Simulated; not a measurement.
# Mn2Cs2C6N6, a composed functional: a self-consistent calculation at fixed positions

Program: an electronic-structure code (development build), plane waves with its own PAW datasets. The cell is disordered. It was generated, and needn't be a real material.

## Input

Lengths are in Å, energies in eV and positions fractional. Keys for the starting density, mixing and convergence are left out.

```yaml
crystal:
  lattice:
    - [6.393581, -1.231181, -0.204832]
    - [0.456414, 6.730679, 1.758599]
    - [0.502177, 1.004431, 7.754421]
  atoms:
    - { symbol: Mn, position: [0.77375, 0.609135, 0.411118] }
    - { symbol: Mn, position: [0.190443, 0.165657, 0.895162] }
    - { symbol: Cs, position: [0.246636, 0.439275, 0.315547] }
    - { symbol: Cs, position: [0.423988, 0.726909, 0.721967] }
    - { symbol: C, position: [0.819008, 0.102898, 0.037039] }
    - { symbol: C, position: [0.682096, 0.325746, 0.815199] }
    - { symbol: C, position: [0.855512, 0.003833, 0.327027] }
    - { symbol: C, position: [0.98331, 0.430424, 0.680664] }
    - { symbol: C, position: [0.969368, 0.415299, 0.973007] }
    - { symbol: C, position: [0.281704, 0.020846, 0.232035] }
    - { symbol: "N", position: [0.545398, 0.878591, 0.283621] }
    - { symbol: "N", position: [0.595098, 0.240577, 0.595739] }
    - { symbol: "N", position: [0.507464, 0.99492, 0.00642] }
    - { symbol: "N", position: [0.592943, 0.133223, 0.359127] }
    - { symbol: "N", position: [0.572442, 0.274282, 0.080374] }
    - { symbol: "N", position: [0.930828, 0.984361, 0.680648] }
kpoints:
  mp_grid: { grid: [3, 3, 3], shift: [0.5, 0.5, 0.5] }
magnetization:
  spin_polarized: false
scf:
  occupations: { method: cold, width: 0.0249 }
  lower_state_search: "off"
hamiltonian:
  pseudopotentials: { kind: paw }
  xc: { exchange: { rpbe: 0.8, slater: 0.2 }, correlation: pbe }
basis:
  ecutwfc: 420
```

## Result

- Free energy: -22768.9453 eV per cell, -1423.0591 eV per atom (its zero depends on the PAW datasets)
- Energy extrapolated to zero smearing: -22768.9451 eV per cell
- Valence electrons: 102
- k-points at the start of the run: 14
- Spin: not polarised

Electrons near each atom are the smooth valence density's integral over a sphere (radii in Å: Mn 1.40, Cs 1.40, C 1.06, N 1.02). The spheres may overlap, only waves up to 11 Å⁻¹ are summed, and the values aren't ionic charges.

| Atom | Electrons |
|---|---|
| Mn 1 | 13.75 |
| Mn 2 | 13.74 |
| Cs 3 | 6.70 |
| Cs 4 | 6.69 |
| C 5 | 3.09 |
| C 6 | 3.07 |
| C 7 | 3.02 |
| C 8 | 3.08 |
| C 9 | 3.02 |
| C 10 | 2.99 |
| N 11 | 4.32 |
| N 12 | 4.22 |
| N 13 | 4.23 |
| N 14 | 4.22 |
| N 15 | 4.23 |
| N 16 | 4.11 |

Long-wave Fourier components of the smooth valence density, as its integral over the cell times exp(-iG·r), in electrons:

| h k l | d, Å | Re | Im |
|---|---|---|---|
| 0 0 1 | 7.242 | -0.42 | -2.32 |
| 1 0 0 | 6.451 | -6.83 | 8.11 |
| 0 1 0 | 6.393 | 6.13 | -16.7 |
| 0 1 1 | 6.080 | 21.9 | -18.2 |
| 1 0 1 | 4.967 | 10.1 | -9.28 |
| 1 -1 0 | 4.894 | 2.18 | -3.11 |
| 1 0 -1 | 4.679 | -7.46 | -24.8 |
| 1 -1 -1 | 4.618 | 0.81 | 2.08 |
| 1 1 0 | 4.254 | -14.2 | -8.90 |
| 1 1 1 | 4.254 | 9.47 | 4.71 |
| 0 1 -1 | 4.082 | 5.92 | -18.4 |
| 0 1 2 | 3.841 | -1.59 | -11.2 |
| 1 -1 1 | 3.658 | -3.51 | 7.72 |
| 0 0 2 | 3.621 | -0.75 | 19.3 |

This state isn't known to be the ground state.
